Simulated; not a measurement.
# LiRhF6, r2SCAN +U: a self-consistent calculation at fixed positions

Program: an electronic-structure code (development build), plane waves with its own PAW datasets. The cell is strained, with displaced atoms. It was generated, and needn't be a real material.

## Input

Lengths are in Å, energies in eV and positions fractional. Keys for the starting density, mixing and convergence are left out.

```yaml
crystal:
  lattice:
    - [2.558955, 4.275443, -0.008443]
    - [-2.664304, 4.336267, 0.206348]
    - [-0.158257, -2.767702, 4.261753]
  atoms:
    - { symbol: Li, position: [0.512922, 0.490396, 0.539078] }
    - { symbol: Rh, position: [0.001306, 0.98848, 0.022068] }
    - { symbol: F, position: [0.237621, 0.918137, 0.764065] }
    - { symbol: F, position: [0.661352, 0.253989, 0.778746] }
    - { symbol: F, position: [0.87109, 0.640838, 0.748502] }
    - { symbol: F, position: [0.764086, 0.104017, 0.214312] }
    - { symbol: F, position: [0.368582, 0.771634, 0.235258] }
    - { symbol: F, position: [0.119676, 0.41508, 0.242493] }
kpoints:
  mp_grid: { grid: [5, 4, 4], shift: [0.0, 0.0, 0.5] }
magnetization:
  spin_polarized: true
scf:
  occupations: { method: fermi_dirac }
hamiltonian:
  pseudopotentials: { kind: paw }
  xc: r2scan
  hubbard:
    projectors: all-electron-ortho-atomic
    sites: [{ species: Rh, l: d, u_eff: 2.77 }]
    double_counting: amf
basis:
  ecutwfc: 500
```

## Result

- Free energy: -11476.2225 eV per cell, -1434.5278 eV per atom (its zero depends on the PAW datasets)
- Energy extrapolated to zero smearing: -11476.2182 eV per cell
- Valence electrons: 62
- k-points at the start of the run: 40
- Spin: collinear
- Total spin moment of the cell: about 2.0 μB

Electrons near each atom are the smooth valence density's integral over a sphere (radii in Å: Li 1.40, Rh 1.40, F 0.96). The spheres may overlap, only waves up to 11 Å⁻¹ are summed, and the values aren't ionic charges. The spin moments are the program's own, from other spheres that don't overlap.

| Atom | Electrons | Spin moment, μB |
|---|---|---|
| Li 1 | 3.93 | 0.00 |
| Rh 2 | 17.85 | 0.80 |
| F 3 | 6.68 | 0.12 |
| F 4 | 6.78 | 0.09 |
| F 5 | 6.70 | 0.07 |
| F 6 | 6.88 | 0.22 |
| F 7 | 6.81 | 0.18 |
| F 8 | 6.65 | 0.03 |

Eigenvalues of the Hubbard occupation matrices (spin up; spin down):

- Rh 2 4d: 0.44 0.46 0.98 0.98 0.99; 0.39 0.43 0.46 0.47 0.98

Long-wave Fourier components of the smooth valence density, as the integral over the cell of the density times exp(-iG·r), in electrons:

| h k l | d, Å | Re | Im |
|---|---|---|---|
| 0 1 0 | 4.381 | 12.3 | 1.64 |
| 0 0 1 | 4.313 | 14.4 | -1.02 |
| 1 0 0 | 4.117 | 12.8 | 0.90 |
| 1 1 -1 | 4.028 | 9.78 | 1.98 |
| 1 0 -1 | 3.732 | 19.2 | 2.39 |
| 1 1 0 | 3.659 | 18.0 | 0.33 |
| 0 1 -1 | 3.535 | 16.7 | 0.69 |
| 0 1 1 | 2.756 | 10.4 | -1.16 |
| 1 -1 0 | 2.604 | -3.01 | -1.38 |
| 1 0 1 | 2.551 | 4.82 | -0.48 |
| 1 2 -1 | 2.534 | -2.78 | 6.47 |
| 1 1 -2 | 2.531 | 5.87 | 4.01 |
| 2 1 -1 | 2.490 | -3.91 | 4.07 |
| 1 -1 -1 | 2.318 | -17.3 | -1.43 |

This state isn't known to be the ground state.
